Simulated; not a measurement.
# NiCl2, a composed functional: a self-consistent calculation at fixed positions

Program: an electronic-structure code (development build), plane waves with its own PAW datasets. The cell is a known structure type with other elements put in, then strained and with its atoms displaced. It was generated, and needn't be a real material.

## Input

Lengths are in Å, energies in eV and positions fractional. Keys for the starting density, mixing and convergence are left out.

```yaml
crystal:
  lattice:
    - [3.56331, 0.005646, -0.00401]
    - [-1.776766, 3.093777, 0.014736]
    - [-1.786557, 1.053314, 5.795292]
  atoms:
    - { symbol: Ni, position: [0.993465, 0.983092, 0.000841], spin: 2.0 }
    - { symbol: Cl, position: [0.620317, 0.441738, 0.75739] }
    - { symbol: Cl, position: [0.352009, 0.576091, 0.211709] }
kpoints:
  mp_grid: { grid: [4, 4, 2], shift: [0, 0, 0] }
magnetization:
  spin_polarized: true
scf:
  occupations: { method: fermi_dirac, width: 0.0206 }
hamiltonian:
  pseudopotentials: { kind: paw }
  xc: { preset: r2scan0, exx: 0.269 }
basis:
  ecutwfc: 500
```

## Result

The hybrid ran on the mesh above. Its free energy and density were then corrected to a 6×6×3 mesh, by adding the change that an r2SCAN run showed between the two meshes.

- Free energy: -8013.2878 eV per cell, -2671.0959 eV per atom (its zero depends on the PAW datasets)
- Valence electrons: 32
- k-points at the start of the run: 20
- Spin: collinear
- Total spin moment of the cell: about 2.0 μB

Electrons near each atom are the smooth valence density's integral over a sphere (radii in Å: Ni 1.38, Cl 1.28). The spheres may overlap, only waves up to 11 Å⁻¹ are summed, and the values aren't ionic charges. The spin moments are the program's own, from other spheres that don't overlap.

| Atom | Electrons | Spin moment, μB |
|---|---|---|
| Ni 1 | 17.13 | 1.74 |
| Cl 2 | 6.27 | 0.11 |
| Cl 3 | 6.32 | 0.10 |

Long-wave Fourier components of the smooth valence density, as its integral over the cell times exp(-iG·r), in electrons:

| h k l | d, Å | Re | Im |
|---|---|---|---|
| 0 0 1 | 5.789 | 17.9 | 0.12 |
| 1 0 0 | 3.046 | 8.76 | 0.14 |
| 0 1 0 | 3.044 | 6.88 | 1.82 |
| 1 -1 -1 | 3.040 | 7.01 | -1.12 |
| 0 1 1 | 2.924 | 15.0 | 1.41 |
| 1 0 -1 | 2.912 | 17.5 | 0.57 |
| 1 -1 0 | 2.901 | 15.1 | -0.58 |
| 0 0 2 | 2.894 | 7.01 | -1.37 |
| 1 -1 -2 | 2.522 | 9.28 | -0.54 |
| 1 0 1 | 2.522 | 7.93 | -0.37 |
| 0 1 -1 | 2.511 | 9.36 | 1.82 |
| 0 1 2 | 2.321 | 15.8 | 1.69 |
| 1 0 -2 | 2.307 | 15.3 | 0.23 |
| 1 -1 1 | 2.299 | 15.6 | 0.15 |

This state isn't known to be the ground state.
